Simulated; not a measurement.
# Mg3Ga3Y3, r2SCAN: a self-consistent calculation at fixed positions

Program: an electronic-structure code (development build), plane waves with its own PAW datasets. The cell is a slab in vacuum. It was generated, and needn't be a real material.

## Input

Lengths are in Å, energies in eV and positions fractional. Keys for the starting density, mixing and convergence are left out.

```yaml
crystal:
  lattice:
    - [7.353522, 0.0, 0.0]
    - [3.667762, 6.308694, 0.0]
    - [0.0, 0.0, 19.69680111]
  atoms:
    - { symbol: Mg, position: [0.194983, 0.750866, 0.54694238] }
    - { symbol: Mg, position: [0.742953, 0.993154, 0.55459122] }
    - { symbol: Mg, position: [0.964555, 0.280918, 0.55678761] }
    - { symbol: Ga, position: [0.992979, 0.000415, 0.44813069] }
    - { symbol: Ga, position: [0.256131, 0.39151, 0.56845785] }
    - { symbol: Ga, position: [0.706501, 0.694684, 0.55925506] }
    - { symbol: "Y", position: [0.594613, 0.444837, 0.4517362] }
    - { symbol: "Y", position: [0.424673, 0.003187, 0.43154216] }
    - { symbol: "Y", position: [0.986166, 0.547603, 0.46519358] }
kpoints:
  mp_grid: { grid: [3, 3, 1], shift: [0.5, 0.0, 0.0] }
magnetization:
  spin_polarized: false
scf:
  occupations: { method: fermi_dirac }
  lower_state_search: "off"
hamiltonian:
  pseudopotentials: { kind: paw }
  xc: r2scan
efield:
  axis: 3
  dipole_correction: true
basis:
  ecutwfc: 500
```

## Result

- Free energy: -28724.1448 eV per cell, -3191.5716 eV per atom (its zero depends on the PAW datasets)
- Energy extrapolated to zero smearing: -28724.0446 eV per cell
- Valence electrons: 102
- k-points at the start of the run: 5
- Spin: not polarised

Electrons near each atom are the smooth valence density's integral over a sphere (radii in Å: Mg 1.40, Ga 1.40, Y 1.40). The spheres may overlap, only waves up to 11 Å⁻¹ are summed, and the values aren't ionic charges.

| Atom | Electrons |
|---|---|
| Mg 1 | 9.04 |
| Mg 2 | 9.00 |
| Mg 3 | 9.04 |
| Ga 4 | 11.93 |
| Ga 5 | 11.98 |
| Ga 6 | 12.13 |
| Y 7 | 8.76 |
| Y 8 | 8.67 |
| Y 9 | 9.03 |

Long-wave Fourier components of the smooth valence density, as its integral over the cell times exp(-iG·r), in electrons:

| h k l | d, Å | Re | Im |
|---|---|---|---|
| 0 0 1 | 19.697 | -94.4 | 5.59 |
| 0 0 2 | 9.848 | 73.9 | -10.4 |
| 0 0 3 | 6.566 | -45.7 | 13.6 |
| 1 0 0 | 6.357 | 13.3 | 4.41 |
| 1 1 0 | 6.349 | -5.05 | 1.85 |
| 0 1 0 | 6.309 | -2.25 | 3.73 |
| 1 0 1 | 6.050 | -13.3 | -2.52 |
| 1 0 -1 | 6.050 | -12.7 | -6.35 |
| 1 1 1 | 6.043 | 0.23 | -7.22 |
| 1 1 -1 | 6.043 | 7.94 | 3.70 |
| 0 1 1 | 6.008 | 1.28 | -9.82 |
| 0 1 -1 | 6.008 | 3.24 | 2.19 |
| 1 0 2 | 5.341 | 12.7 | 1.22 |
| 1 0 -2 | 5.341 | 11.6 | 7.65 |

This state isn't known to be the ground state.
